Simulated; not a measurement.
# Au2Yb2Sb2, PBE: a self-consistent calculation at fixed positions

Program: an electronic-structure code (development build), plane waves with its own PAW datasets. The cell is a slab in vacuum. It was generated, and needn't be a real material.

## Input

Lengths are in Å, energies in eV and positions fractional. Keys for the starting density, mixing and convergence are left out.

```yaml
crystal:
  lattice:
    - [4.669544, 0.0, 0.0]
    - [-2.424695, 4.110878, 0.0]
    - [0.0, 0.0, 19.938437]
  atoms:
    - { symbol: Au, position: [0.334417, 0.680264, 0.15442] }
    - { symbol: Au, position: [0.577404, 0.277253, 0.371111] }
    - { symbol: Yb, position: [0.01641, 0.979334, 0.213613] }
    - { symbol: Yb, position: [0.948627, 0.884965, 0.03781] }
    - { symbol: Sb, position: [0.330926, 0.705635, 0.314907] }
    - { symbol: Sb, position: [0.72379, 0.366729, 0.126669] }
kpoints:
  mp_grid: { grid: [5, 5, 1], shift: [0.5, 0.5, 0.0] }
magnetization:
  spin_polarized: false
scf:
  occupations: { method: fermi_dirac }
  lower_state_search: "off"
hamiltonian:
  pseudopotentials: { kind: paw }
  xc: pbe
basis:
  ecutwfc: 420
```

## Result

- Free energy: -66858.1137 eV per cell, -11143.0190 eV per atom (its zero depends on the PAW datasets)
- Energy extrapolated to zero smearing: -66858.0175 eV per cell
- Valence electrons: 116
- k-points at the start of the run: 13
- Spin: not polarised

Electrons near each atom are the smooth valence density's integral over a sphere (radii in Å: Au 1.40, Yb 1.40, Sb 1.40). The spheres may overlap, only waves up to 11 Å⁻¹ are summed, and the values aren't ionic charges.

| Atom | Electrons |
|---|---|
| Au 1 | 18.01 |
| Au 2 | 17.70 |
| Yb 3 | 22.09 |
| Yb 4 | 22.03 |
| Sb 5 | 13.05 |
| Sb 6 | 13.35 |

Long-wave Fourier components of the smooth valence density, as the integral over the cell of the density times exp(-iG·r), in electrons:

| h k l | d, Å | Re | Im |
|---|---|---|---|
| 0 0 1 | 19.938 | 30.5 | -81.9 |
| 0 0 2 | 9.969 | -17.7 | -23.3 |
| 0 0 3 | 6.646 | 1.69 | -17.1 |
| 0 0 4 | 4.985 | -16.0 | -3.03 |
| 0 1 0 | 4.111 | 14.1 | 16.3 |
| 1 -1 0 | 4.098 | 8.69 | -14.5 |
| 0 1 1 | 4.026 | 21.9 | 13.1 |
| 0 1 -1 | 4.026 | 2.53 | 26.9 |
| 1 0 0 | 4.022 | 9.71 | -0.32 |
| 1 -1 1 | 4.014 | 12.6 | -1.36 |
| 1 -1 -1 | 4.014 | 23.0 | -0.94 |
| 0 0 5 | 3.988 | 18.0 | 12.9 |
| 1 0 1 | 3.943 | 20.1 | 3.75 |
| 1 0 -1 | 3.943 | 33.6 | 6.41 |

This state isn't known to be the ground state.
